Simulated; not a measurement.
# Sb2O8K6, PBE: a self-consistent calculation at fixed positions

Program: an electronic-structure code (development build), plane waves with its own PAW datasets. The cell is strained, with displaced atoms. It was generated, and needn't be a real material.

## Input

Lengths are in Å, energies in eV and positions fractional. Keys for the starting density, mixing and convergence are left out.

```yaml
crystal:
  lattice:
    - [5.933015, -0.040269, -0.0099]
    - [-0.045799, 6.662262, 0.024195]
    - [-1.849987, 0.03125, 5.16613]
  atoms:
    - { symbol: Sb, position: [0.508167, 0.87002, 0.254042] }
    - { symbol: Sb, position: [0.49622, 0.129513, 0.748169] }
    - { symbol: O, position: [0.274698, 0.329289, 0.538218] }
    - { symbol: O, position: [0.72556, 0.334568, 0.963528] }
    - { symbol: O, position: [0.724635, 0.671863, 0.466471] }
    - { symbol: O, position: [0.277648, 0.661279, 0.034364] }
    - { symbol: O, position: [0.309378, 0.100066, 0.998202] }
    - { symbol: O, position: [0.698225, 0.09301, 0.501451] }
    - { symbol: O, position: [0.701965, 0.900159, 0.997314] }
    - { symbol: O, position: [0.310866, 0.900524, 0.501681] }
    - { symbol: K, position: [0.503972, 0.381224, 0.247773] }
    - { symbol: K, position: [0.503782, 0.616336, 0.759196] }
    - { symbol: K, position: [0.002189, 0.12218, 0.248013] }
    - { symbol: K, position: [0.999184, 0.865158, 0.743703] }
    - { symbol: K, position: [0.005422, 0.604641, 0.254733] }
    - { symbol: K, position: [0.991629, 0.390976, 0.746395] }
kpoints:
  mp_grid: { grid: [3, 3, 4], shift: [0.5, 0.0, 0.0] }
magnetization:
  spin_polarized: false
scf:
  occupations: { method: fermi_dirac }
  lower_state_search: "off"
hamiltonian:
  pseudopotentials: { kind: paw }
  xc: pbe
basis:
  ecutwfc: 420
```

## Result

- Free energy: -26734.0511 eV per cell, -1670.8782 eV per atom (its zero depends on the PAW datasets)
- Energy extrapolated to zero smearing: -26734.0511 eV per cell
- Valence electrons: 132
- k-points at the start of the run: 19
- Spin: not polarised

Electrons near each atom are the smooth valence density's integral over a sphere (radii in Å: Sb 1.40, O 0.95, K 1.40). The spheres may overlap, only waves up to 11 Å⁻¹ are summed, and the values aren't ionic charges.

| Atom | Electrons |
|---|---|
| Sb 1 | 13.67 |
| Sb 2 | 13.70 |
| O 3 | 5.77 |
| O 4 | 5.76 |
| O 5 | 5.80 |
| O 6 | 5.74 |
| O 7 | 5.73 |
| O 8 | 5.74 |
| O 9 | 5.72 |
| O 10 | 5.74 |
| K 11 | 8.24 |
| K 12 | 8.26 |
| K 13 | 8.20 |
| K 14 | 8.23 |
| K 15 | 8.07 |
| K 16 | 8.09 |

Long-wave Fourier components of the smooth valence density, as its integral over the cell times exp(-iG·r), in electrons:

| h k l | d, Å | Re | Im |
|---|---|---|---|
| 0 1 0 | 6.662 | 12.1 | 0.33 |
| 1 0 0 | 5.582 | -21.2 | 1.03 |
| 0 0 1 | 5.163 | -0.47 | 0.50 |
| 1 0 -1 | 4.657 | -0.67 | 0.10 |
| 1 -1 0 | 4.301 | -9.66 | 0.13 |
| 1 1 0 | 4.257 | -11.2 | 0.46 |
| 0 1 1 | 4.095 | 8.57 | -0.65 |
| 0 1 -1 | 4.067 | -10.6 | -0.29 |
| 1 -1 -1 | 3.844 | -14.8 | 0.28 |
| 1 1 -1 | 3.790 | 14.9 | 0.27 |
| 0 2 0 | 3.331 | -1.65 | 0.10 |
| 1 0 1 | 3.277 | -0.26 | -0.10 |
| 1 -1 1 | 2.942 | 3.33 | -0.33 |
| 1 1 1 | 2.939 | -0.11 | -0.16 |

This state isn't known to be the ground state.
